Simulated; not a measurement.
# O3ZrCa, revPBE: a self-consistent calculation at fixed positions

Program: an electronic-structure code (development build), plane waves with its own PAW datasets. The cell is strained, with displaced atoms. It was generated, and needn't be a real material.

## Input

Lengths are in Å, energies in eV and positions fractional. Keys for the starting density, mixing and convergence are left out.

```yaml
crystal:
  lattice:
    - [3.927219, 0.013035, -0.018998]
    - [0.013035, 3.846094, -0.001481]
    - [-0.018998, -0.001481, 3.902909]
  atoms:
    - { symbol: O, position: [0.579493, 0.531756, 0.025947] }
    - { symbol: O, position: [0.987667, 0.513377, 0.543448] }
    - { symbol: O, position: [0.512223, 0.978635, 0.537679] }
    - { symbol: Zr, position: [0.50964, 0.508358, 0.486583] }
    - { symbol: Ca, position: [0.017528, 0.999904, 0.996515] }
kpoints:
  mp_grid: { grid: [5, 5, 5], shift: [0.0, 0.5, 0.5] }
magnetization:
  spin_polarized: false
scf:
  occupations: { method: methfessel_paxton, width: 0.1572 }
  lower_state_search: "off"
hamiltonian:
  pseudopotentials: { kind: paw }
  xc: revpbe
basis:
  ecutwfc: 420
```

## Result

- Free energy: -7720.6680 eV per cell, -1544.1336 eV per atom (its zero depends on the PAW datasets)
- Energy extrapolated to zero smearing: -7720.6680 eV per cell
- Valence electrons: 40
- k-points at the start of the run: 63
- Spin: not polarised

Electrons near each atom are the smooth valence density's integral over a sphere (radii in Å: O 0.95, Zr 1.40, Ca 1.40). The spheres may overlap, only waves up to 11 Å⁻¹ are summed, and the values aren't ionic charges.

| Atom | Electrons |
|---|---|
| O 1 | 5.89 |
| O 2 | 5.87 |
| O 3 | 5.92 |
| Zr 4 | 11.75 |
| Ca 5 | 8.39 |

Long-wave Fourier components of the smooth valence density, as the integral over the cell of the density times exp(-iG·r), in electrons:

| h k l | d, Å | Re | Im |
|---|---|---|---|
| 1 0 0 | 3.927 | -5.48 | 3.04 |
| 0 0 1 | 3.903 | -5.79 | 1.31 |
| 0 1 0 | 3.846 | -5.95 | 2.57 |
| 1 0 -1 | 2.782 | 6.69 | -0.84 |
| 1 1 0 | 2.757 | 5.22 | -4.18 |
| 1 0 1 | 2.755 | 7.08 | 1.90 |
| 0 1 -1 | 2.740 | 6.40 | -1.45 |
| 1 -1 0 | 2.739 | 6.15 | -1.68 |
| 0 1 1 | 2.738 | 6.27 | 0.79 |
| 1 1 -1 | 2.260 | 10.2 | 0.40 |
| 1 -1 -1 | 2.248 | 10.5 | 0.93 |
| 1 1 1 | 2.244 | 9.43 | -4.60 |
| 1 -1 1 | 2.235 | 10.1 | -4.21 |
| 2 0 0 | 1.964 | 14.1 | -3.64 |

This state isn't known to be the ground state.
